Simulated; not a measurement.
# La3Mg3Tl3, PBE: a self-consistent calculation at fixed positions

Program: an electronic-structure code (development build), plane waves with its own PAW datasets. The cell is disordered. It was generated, and needn't be a real material.

## Input

Lengths are in Å, energies in eV and positions fractional. Keys for the starting density, mixing and convergence are left out.

```yaml
crystal:
  lattice:
    - [6.621171, -0.428867, -0.308747]
    - [-0.476067, 6.669119, -0.288248]
    - [-0.103403, -1.268509, 6.365686]
  atoms:
    - { symbol: La, position: [0.024751, 0.309458, 0.293752] }
    - { symbol: La, position: [0.619923, 0.200482, 0.616626] }
    - { symbol: La, position: [0.225093, 0.647305, 0.811626] }
    - { symbol: Mg, position: [0.686767, 0.744074, 0.675798] }
    - { symbol: Mg, position: [0.860562, 0.682636, 0.130537] }
    - { symbol: Mg, position: [0.247896, 0.908377, 0.303809] }
    - { symbol: Tl, position: [0.079619, 0.062355, 0.700717] }
    - { symbol: Tl, position: [0.608931, 0.985802, 0.090303] }
    - { symbol: Tl, position: [0.44434, 0.358566, 0.071123] }
kpoints:
  mp_grid: { grid: [3, 3, 3], shift: [0.5, 0.5, 0.5] }
magnetization:
  spin_polarized: false
scf:
  occupations: { method: fermi_dirac }
  lower_state_search: "off"
hamiltonian:
  pseudopotentials: { kind: paw }
  xc: pbe
basis:
  ecutwfc: 420
```

## Result

- Free energy: -58853.9909 eV per cell, -6539.3323 eV per atom (its zero depends on the PAW datasets)
- Energy extrapolated to zero smearing: -58853.8428 eV per cell
- Valence electrons: 102
- k-points at the start of the run: 14
- Spin: not polarised

Electrons near each atom are the smooth valence density's integral over a sphere (radii in Å: La 1.40, Mg 1.40, Tl 1.40). The spheres may overlap, only waves up to 11 Å⁻¹ are summed, and the values aren't ionic charges.

| Atom | Electrons |
|---|---|
| La 1 | 8.22 |
| La 2 | 8.21 |
| La 3 | 8.22 |
| Mg 4 | 8.87 |
| Mg 5 | 8.90 |
| Mg 6 | 8.98 |
| Tl 7 | 11.36 |
| Tl 8 | 11.46 |
| Tl 9 | 11.37 |

Long-wave Fourier components of the smooth valence density, as its integral over the cell times exp(-iG·r), in electrons:

| h k l | d, Å | Re | Im |
|---|---|---|---|
| 1 0 0 | 6.560 | -3.40 | 0.16 |
| 0 1 0 | 6.431 | 12.4 | 1.04 |
| 0 0 1 | 6.287 | 9.75 | -1.87 |
| 0 1 -1 | 5.173 | -3.28 | 2.30 |
| 1 -1 0 | 4.979 | 4.36 | -4.12 |
| 1 0 -1 | 4.741 | -8.44 | 1.05 |
| 1 0 1 | 4.361 | -11.3 | 2.18 |
| 1 1 0 | 4.284 | -5.51 | 3.52 |
| 1 -1 1 | 4.167 | -5.34 | 8.87 |
| 0 1 1 | 4.029 | -9.53 | 4.34 |
| 1 1 -1 | 3.964 | -7.27 | 6.83 |
| 1 -1 -1 | 3.683 | 8.24 | -10.5 |
| 2 0 0 | 3.280 | -2.03 | -14.4 |
| 1 1 1 | 3.228 | -7.11 | 24.1 |

This state isn't known to be the ground state.
